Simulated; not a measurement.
# F2S2Ce2, LDA: a self-consistent calculation at fixed positions

Program: an electronic-structure code (development build), plane waves with its own PAW datasets. The cell matches entry 1525884 of the Crystallography Open Database, at 1.042 times its volume per atom.

## Input

Lengths are in Å, energies in eV and positions fractional. Keys for the starting density, mixing and convergence are left out.

```yaml
crystal:
  lattice:
    - [4.0470336, 0.0, 0.0]
    - [0.0, 4.0470336, 0.0]
    - [0.0, 0.0, 7.0436046]
  atoms:
    - { symbol: F, position: [0.75, 0.25, 0.0] }
    - { symbol: F, position: [0.25, 0.75, 0.0] }
    - { symbol: S, position: [0.25, 0.25, 0.648] }
    - { symbol: S, position: [0.75, 0.75, 0.352] }
    - { symbol: Ce, position: [0.25, 0.25, 0.2316] }
    - { symbol: Ce, position: [0.75, 0.75, 0.7684] }
kpoints:
  mp_grid: { grid: [5, 5, 3], shift: [0.0, 0.0, 0.5] }
magnetization:
  spin_polarized: true
scf:
  occupations: { method: fermi_dirac }
hamiltonian:
  pseudopotentials: { kind: paw }
  xc: lda
basis:
  ecutwfc: 420
```

## Result

- Free energy: -16133.6557 eV per cell, -2688.9426 eV per atom (its zero depends on the PAW datasets)
- Energy extrapolated to zero smearing: -16133.4164 eV per cell
- Valence electrons: 50
- k-points at the start of the run: 12
- Spin: collinear
- Total spin moment of the cell: about 1.9 μB

Electrons near each atom are the smooth valence density's integral over a sphere (radii in Å: F 0.96, S 1.32, Ce 1.40). The spheres may overlap, only waves up to 11 Å⁻¹ are summed, and the values aren't ionic charges. The spin moments are the program's own, from other spheres that don't overlap.

| Atom | Electrons | Spin moment, μB |
|---|---|---|
| F 1 | 6.67 | 0.00 |
| F 2 | 6.67 | 0.00 |
| S 3 | 5.33 | -0.02 |
| S 4 | 5.33 | -0.02 |
| Ce 5 | 9.20 | 0.91 |
| Ce 6 | 9.20 | 0.91 |

Long-wave Fourier components of the smooth valence density, as its integral over the cell times exp(-iG·r), in electrons:

| h k l | d, Å | Re | Im |
|---|---|---|---|
| 0 0 1 | 7.044 | 9.33 | 0.00 |
| 0 0 2 | 3.522 | -1.51 | 0.00 |
| 0 1 1 | 3.509 | -6.01 | 0.00 |
| 0 1 -1 | 3.509 | 6.01 | 0.00 |
| 1 0 1 | 3.509 | -6.01 | 0.00 |
| 1 0 -1 | 3.509 | 6.01 | 0.00 |
| 1 1 0 | 2.862 | -2.70 | 0.00 |
| 1 -1 0 | 2.862 | 2.70 | 0.00 |
| 0 1 2 | 2.657 | -5.64 | 0.00 |
| 0 1 -2 | 2.657 | 5.64 | 0.00 |
| 1 0 2 | 2.657 | -5.64 | 0.00 |
| 1 0 -2 | 2.657 | 5.64 | 0.00 |
| 1 1 1 | 2.651 | 11.8 | 0.00 |
| 1 1 -1 | 2.651 | 11.8 | 0.00 |

This state isn't known to be the ground state. An open f shell has many self-consistent states, and a run often ends in a higher one.
